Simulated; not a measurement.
# PdCs2Br6, PBE: a self-consistent calculation at fixed positions

Program: an electronic-structure code (development build), plane waves with its own PAW datasets. The cell is a known structure type with other elements put in, then strained and with its atoms displaced. It was generated, and needn't be a real material.

## Input

Lengths are in Å, energies in eV and positions fractional. Keys for the starting density, mixing and convergence are left out.

```yaml
crystal:
  lattice:
    - [-0.00798, 4.904465, 4.914341]
    - [4.93039, -0.003459, 4.909819]
    - [4.926415, 4.895969, 0.000516]
  atoms:
    - { symbol: Pd, position: [0.998049, 0.058364, 0.002181] }
    - { symbol: Cs, position: [0.204477, 0.27242, 0.247553] }
    - { symbol: Cs, position: [0.756454, 0.724309, 0.745037] }
    - { symbol: Br, position: [0.738097, 0.288327, 0.205074] }
    - { symbol: Br, position: [0.26303, 0.728772, 0.218433] }
    - { symbol: Br, position: [0.259704, 0.796604, 0.737464] }
    - { symbol: Br, position: [0.741872, 0.290849, 0.700709] }
    - { symbol: Br, position: [0.211041, 0.27165, 0.717999] }
    - { symbol: Br, position: [0.77643, 0.753437, 0.224915] }
kpoints:
  mp_grid: { grid: [3, 3, 3], shift: [0.5, 0.5, 0.0] }
magnetization:
  spin_polarized: false
scf:
  occupations: { method: fermi_dirac }
  lower_state_search: "off"
hamiltonian:
  pseudopotentials: { kind: paw }
  xc: pbe
basis:
  ecutwfc: 420
```

## Result

- Free energy: -35018.0772 eV per cell, -3890.8975 eV per atom (its zero depends on the PAW datasets)
- Energy extrapolated to zero smearing: -35018.0246 eV per cell
- Valence electrons: 78
- k-points at the start of the run: 14
- Spin: not polarised

Electrons near each atom are the smooth valence density's integral over a sphere (radii in Å: Pd 1.40, Cs 1.40, Br 1.40). The spheres may overlap, only waves up to 11 Å⁻¹ are summed, and the values aren't ionic charges.

| Atom | Electrons |
|---|---|
| Pd 1 | 17.80 |
| Cs 2 | 6.76 |
| Cs 3 | 6.77 |
| Br 4 | 6.40 |
| Br 5 | 6.12 |
| Br 6 | 6.07 |
| Br 7 | 6.04 |
| Br 8 | 6.41 |
| Br 9 | 6.08 |

Long-wave Fourier components of the smooth valence density, as its integral over the cell times exp(-iG·r), in electrons:

| h k l | d, Å | Re | Im |
|---|---|---|---|
| 1 0 0 | 5.684 | 18.5 | 0.58 |
| 0 1 0 | 5.677 | 10.2 | -5.44 |
| 1 1 1 | 5.672 | 19.2 | -5.25 |
| 0 0 1 | 5.671 | 15.8 | -0.15 |
| 0 1 1 | 4.932 | 12.3 | -2.20 |
| 1 1 0 | 4.912 | 12.2 | -9.68 |
| 1 0 1 | 4.902 | 13.2 | -0.11 |
| 1 0 -1 | 3.482 | 13.1 | 1.45 |
| 1 -1 0 | 3.481 | 12.0 | 4.11 |
| 1 2 1 | 3.479 | 10.0 | -4.55 |
| 1 1 2 | 3.473 | 12.7 | -4.91 |
| 2 1 1 | 3.471 | 12.4 | -5.21 |
| 0 1 -1 | 3.468 | 12.3 | -3.56 |
| 1 -1 -1 | 2.974 | 8.69 | 4.30 |

This state isn't known to be the ground state.
